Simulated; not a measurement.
# SnMn3N, PBE: a self-consistent calculation at fixed positions

Program: an electronic-structure code (development build), plane waves with its own PAW datasets. The cell is strained, with displaced atoms. It was generated, and needn't be a real material.

## Input

Lengths are in Å, energies in eV and positions fractional. Keys for the starting density, mixing and convergence are left out.

```yaml
crystal:
  lattice:
    - [4.131333, -0.008575, 0.022104]
    - [-0.008575, 4.08922, 0.014867]
    - [0.022104, 0.014867, 4.123956]
  atoms:
    - { symbol: Sn, position: [0.009509, 0.989532, 0.971861] }
    - { symbol: Mn, position: [0.963085, 0.519578, 0.454428] }
    - { symbol: Mn, position: [0.524568, 0.025182, 0.459037] }
    - { symbol: Mn, position: [0.468527, 0.481226, 0.049897] }
    - { symbol: "N", position: [0.478491, 0.590154, 0.500925] }
kpoints:
  mp_grid: { grid: [4, 5, 5], shift: [0.5, 0.5, 0.5] }
magnetization:
  spin_polarized: false
scf:
  occupations: { method: fermi_dirac }
  lower_state_search: "off"
hamiltonian:
  pseudopotentials: { kind: paw }
  xc: pbe
basis:
  ecutwfc: 420
```

## Result

- Free energy: -18103.3919 eV per cell, -3620.6784 eV per atom (its zero depends on the PAW datasets)
- Energy extrapolated to zero smearing: -18103.2427 eV per cell
- Valence electrons: 64
- k-points at the start of the run: 50
- Spin: not polarised

Electrons near each atom are the smooth valence density's integral over a sphere (radii in Å: Sn 1.40, Mn 1.40, N 1.02). The spheres may overlap, only waves up to 11 Å⁻¹ are summed, and the values aren't ionic charges.

| Atom | Electrons |
|---|---|
| Sn 1 | 12.30 |
| Mn 2 | 14.63 |
| Mn 3 | 14.92 |
| Mn 4 | 14.74 |
| N 5 | 4.98 |

Long-wave Fourier components of the smooth valence density, as its integral over the cell times exp(-iG·r), in electrons:

| h k l | d, Å | Re | Im |
|---|---|---|---|
| 1 0 0 | 4.131 | -5.88 | 1.16 |
| 0 0 1 | 4.124 | -5.81 | -8.57 |
| 0 1 0 | 4.089 | -5.34 | 0.95 |
| 1 0 1 | 2.934 | 2.25 | -1.51 |
| 0 1 1 | 2.914 | 0.26 | 2.77 |
| 1 -1 0 | 2.912 | 0.68 | -1.66 |
| 1 0 -1 | 2.903 | 1.14 | -10.0 |
| 1 1 0 | 2.900 | 0.65 | 3.90 |
| 0 1 -1 | 2.893 | 1.33 | -6.88 |
| 1 1 1 | 2.386 | 29.7 | 5.27 |
| 1 -1 1 | 2.382 | 28.5 | 4.08 |
| 1 -1 -1 | 2.376 | 29.5 | -1.91 |
| 1 1 -1 | 2.358 | 26.8 | -1.07 |
| 2 0 0 | 2.066 | 28.9 | 4.07 |

This state isn't known to be the ground state.
